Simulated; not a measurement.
# PrB2Rh3Li3BrO, a composed functional: a self-consistent calculation at fixed positions

Program: an electronic-structure code (development build), plane waves with its own PAW datasets. The cell is a stack of two films. It was generated, and needn't be a real material.

## Input

Lengths are in Å, energies in eV and positions fractional. Keys for the starting density, mixing and convergence are left out.

```yaml
crystal:
  lattice:
    - [3.523936, 0.031104, 0.000861]
    - [-0.049713, -5.799617, -0.100226]
    - [0.001971, 0.143563, 7.975829]
  atoms:
    - { symbol: Pr, position: [0.48913, 0.977975, 0.05219] }
    - { symbol: B, position: [0.538664, 0.500023, 0.255077] }
    - { symbol: B, position: [0.482046, 0.999707, 0.410989] }
    - { symbol: Rh, position: [0.999526, 0.74489, 0.323266] }
    - { symbol: Rh, position: [0.927726, 0.224256, 0.351795] }
    - { symbol: Rh, position: [0.978686, 0.488519, 0.067601] }
    - { symbol: Li, position: [0.079533, 0.711339, 0.860623] }
    - { symbol: Li, position: [0.601974, 0.499097, 0.599119] }
    - { symbol: Li, position: [0.582343, 0.916217, 0.61584] }
    - { symbol: Br, position: [0.139237, 0.174649, 0.838312] }
    - { symbol: O, position: [0.617219, 0.677307, 0.845665] }
kpoints:
  mp_grid: { grid: [5, 3, 3], shift: [0.5, 0.5, 0.0] }
magnetization:
  spin_polarized: false
scf:
  occupations: { method: fermi_dirac }
  lower_state_search: "off"
hamiltonian:
  pseudopotentials: { kind: paw }
  xc:
    exchange: { pbe: { weight: 1.0, kappa: 1.256, mu: 0.115 } }
    correlation: pbe
basis:
  ecutwfc: 420
```

## Result

- Free energy: -29996.9597 eV per cell, -2726.9963 eV per atom (its zero depends on the PAW datasets)
- Energy extrapolated to zero smearing: -29996.7198 eV per cell
- Valence electrons: 92
- k-points at the start of the run: 23
- Spin: not polarised

Electrons near each atom are the smooth valence density's integral over a sphere (radii in Å: Pr 1.40, B 1.15, Rh 1.40, Li 1.40, Br 1.40, O 0.95). The spheres may overlap, only waves up to 11 Å⁻¹ are summed, and the values aren't ionic charges.

| Atom | Electrons |
|---|---|
| Pr 1 | 10.64 |
| B 2 | 2.61 |
| B 3 | 2.67 |
| Rh 4 | 16.32 |
| Rh 5 | 16.24 |
| Rh 6 | 16.36 |
| Li 7 | 4.76 |
| Li 8 | 2.59 |
| Li 9 | 3.08 |
| Br 10 | 6.34 |
| O 11 | 5.61 |

Long-wave Fourier components of the smooth valence density, as its integral over the cell times exp(-iG·r), in electrons:

| h k l | d, Å | Re | Im |
|---|---|---|---|
| 0 0 1 | 7.972 | 10.3 | -25.8 |
| 0 1 0 | 5.796 | -3.86 | 4.41 |
| 0 1 -1 | 4.769 | -6.01 | 1.44 |
| 0 1 1 | 4.611 | -8.93 | 5.29 |
| 0 0 2 | 3.986 | -0.92 | 16.6 |
| 1 0 0 | 3.523 | 21.8 | 8.45 |
| 0 1 -2 | 3.340 | -0.30 | -10.8 |
| 0 1 2 | 3.232 | -1.82 | 2.58 |
| 1 0 1 | 3.223 | 1.03 | -24.3 |
| 1 0 -1 | 3.223 | -6.39 | 16.9 |
| 1 -1 0 | 3.034 | -13.7 | 0.10 |
| 1 1 0 | 2.988 | -12.3 | -8.01 |
| 0 2 0 | 2.898 | -5.53 | -6.03 |
| 1 -1 1 | 2.853 | -12.0 | 11.4 |

This state isn't known to be the ground state.
